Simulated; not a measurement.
# OH2, B3LYP: a self-consistent calculation at fixed positions

Program: an electronic-structure code (development build), plane waves with its own PAW datasets. The system is an isolated atom, molecule or cluster in a periodic box.

## Input

Lengths are in Å, energies in eV and positions fractional. Keys for the starting density, mixing and convergence are left out.

```yaml
crystal:
  lattice:
    - [10.119261, 0.0, 0.0]
    - [0.0, 9.771866, 0.0]
    - [0.0, 0.0, 10.372746]
  atoms:
    - { symbol: O, position: [0.52508052, 0.532804236, 0.468776915] }
    - { symbol: H, position: [0.548843095, 0.501461237, 0.559868296] }
    - { symbol: H, position: [0.451156905, 0.467195764, 0.440131704] }
kpoints:
  mp_grid: { grid: [1, 1, 1], shift: [0, 0, 0] }
magnetization:
  spin_polarized: false
scf:
  occupations: { method: gaussian, width: 0.1639 }
hamiltonian:
  pseudopotentials: { kind: paw }
  xc: b3lyp
basis:
  ecutwfc: 420
```

## Result

- Free energy: -601.3793 eV per cell, -200.4598 eV per atom (its zero depends on the PAW datasets)
- Valence electrons: 8
- k-points at the start of the run: 1
- Spin: not polarised

Electrons near each atom are the smooth valence density's integral over a sphere (radii in Å: O 0.95, H 0.66). The spheres may overlap, only waves up to 11 Å⁻¹ are summed, and the values aren't ionic charges.

| Atom | Electrons |
|---|---|
| O 1 | 5.85 |
| H 2 | 0.92 |
| H 3 | 0.90 |

Long-wave Fourier components of the smooth valence density, as its integral over the cell times exp(-iG·r), in electrons:

| h k l | d, Å | Re | Im |
|---|---|---|---|
| 0 0 1 | 10.373 | -7.53 | -1.25 |
| 1 0 0 | 10.119 | -7.58 | 1.00 |
| 0 1 0 | 9.772 | -7.54 | 1.17 |
| 1 0 1 | 7.243 | 7.23 | 0.24 |
| 1 0 -1 | 7.243 | 7.06 | -2.13 |
| 0 1 1 | 7.113 | 7.30 | 0.05 |
| 0 1 -1 | 7.113 | 6.91 | -2.29 |
| 1 1 0 | 7.029 | 6.94 | -2.07 |
| 1 -1 0 | 7.029 | 7.36 | 0.17 |
| 1 1 1 | 5.819 | -6.81 | 0.91 |
| 1 1 -1 | 5.819 | -6.28 | 3.04 |
| 1 -1 1 | 5.819 | -6.83 | -1.34 |
| 1 -1 -1 | 5.819 | -7.05 | 0.99 |
| 0 0 2 | 5.186 | 6.29 | 2.22 |

This state isn't known to be the ground state.
